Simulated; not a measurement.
# Ga4Ag4Gd2, PBE +U: a self-consistent calculation at fixed positions

Program: an electronic-structure code (development build), plane waves with its own PAW datasets. The cell is a known structure type with other elements put in, at an estimated volume. It was generated, and needn't be a real material.

## Input

Lengths are in Å, energies in eV and positions fractional. Keys for the starting density, mixing and convergence are left out.

```yaml
crystal:
  lattice:
    - [4.175811, 4.175811, 0.0]
    - [-4.175811, 4.175811, 0.0]
    - [2.087905, 2.087905, -5.386504]
  atoms:
    - { symbol: Ga, position: [0.375, 0.0, 0.25] }
    - { symbol: Ga, position: [0.875, 0.5, 0.25] }
    - { symbol: Ga, position: [0.125, 0.5, 0.75] }
    - { symbol: Ga, position: [0.625, 0.0, 0.75] }
    - { symbol: Ag, position: [0.0, 0.75, 0.5] }
    - { symbol: Ag, position: [0.5, 0.25, 0.5] }
    - { symbol: Ag, position: [0.0, 0.25, 0.5] }
    - { symbol: Ag, position: [0.5, 0.75, 0.5] }
    - { symbol: Gd, position: [0.0, 0.0, 0.0], spin: 7.0 }
    - { symbol: Gd, position: [0.5, 0.5, 0.0], spin: 7.0 }
kpoints:
  mp_grid: { grid: [4, 3, 4], shift: [0.0, 0.5, 0.0] }
magnetization:
  spin_polarized: true
  magnetic_field: -374.56
scf:
  occupations: { method: methfessel_paxton, width: 0.218 }
hamiltonian:
  pseudopotentials: { kind: paw }
  xc: pbe
  hubbard:
    projectors: all-electron-ortho-atomic
    sites: [{ species: Gd, l: f, u_eff: 5.83 }]
basis:
  ecutwfc: 420
```

## Result

- Free energy: -64161.3152 eV per cell, -6416.1315 eV per atom (its zero depends on the PAW datasets)
- Energy extrapolated to zero smearing: -64161.3112 eV per cell
- Valence electrons: 164
- k-points at the start of the run: 14
- Spin: collinear
- Total spin moment of the cell: about -15.3 μB

Electrons near each atom are the smooth valence density's integral over a sphere (radii in Å: Ga 1.40, Ag 1.40, Gd 1.40). The spheres may overlap, only waves up to 11 Å⁻¹ are summed, and the values aren't ionic charges. The spin moments are the program's own, from other spheres that don't overlap.

| Atom | Electrons | Spin moment, μB |
|---|---|---|
| Ga 1 | 12.36 | -0.01 |
| Ga 2 | 12.36 | -0.01 |
| Ga 3 | 12.36 | -0.01 |
| Ga 4 | 12.36 | -0.01 |
| Ag 5 | 18.42 | -0.02 |
| Ag 6 | 18.42 | -0.02 |
| Ag 7 | 18.42 | -0.02 |
| Ag 8 | 18.42 | -0.02 |
| Gd 9 | 15.59 | -7.23 |
| Gd 10 | 15.59 | -7.23 |

Long-wave Fourier components of the smooth valence density, as its integral over the cell times exp(-iG·r), in electrons:

| h k l | d, Å | Re | Im |
|---|---|---|---|
| 0 0 1 | 5.386 | -36.8 | 0.00 |
| 1 1 1 | 3.893 | -4.12 | 0.00 |
| 1 1 0 | 3.893 | -4.12 | 0.00 |
| 1 -1 0 | 3.893 | -4.12 | 0.00 |
| 1 -1 1 | 3.893 | -4.12 | 0.00 |
| 0 2 0 | 2.953 | 6.44 | 0.00 |
| 2 0 1 | 2.953 | 6.44 | 0.00 |
| 1 1 2 | 2.723 | 43.2 | 0.00 |
| 1 1 -1 | 2.723 | 43.2 | 0.00 |
| 1 -1 2 | 2.723 | 43.2 | 0.00 |
| 1 -1 -1 | 2.723 | 43.2 | 0.00 |
| 0 0 2 | 2.693 | 30.7 | 0.00 |
| 0 2 1 | 2.589 | 62.5 | 0.00 |
| 0 2 -1 | 2.589 | 62.5 | 0.00 |

This state isn't known to be the ground state.
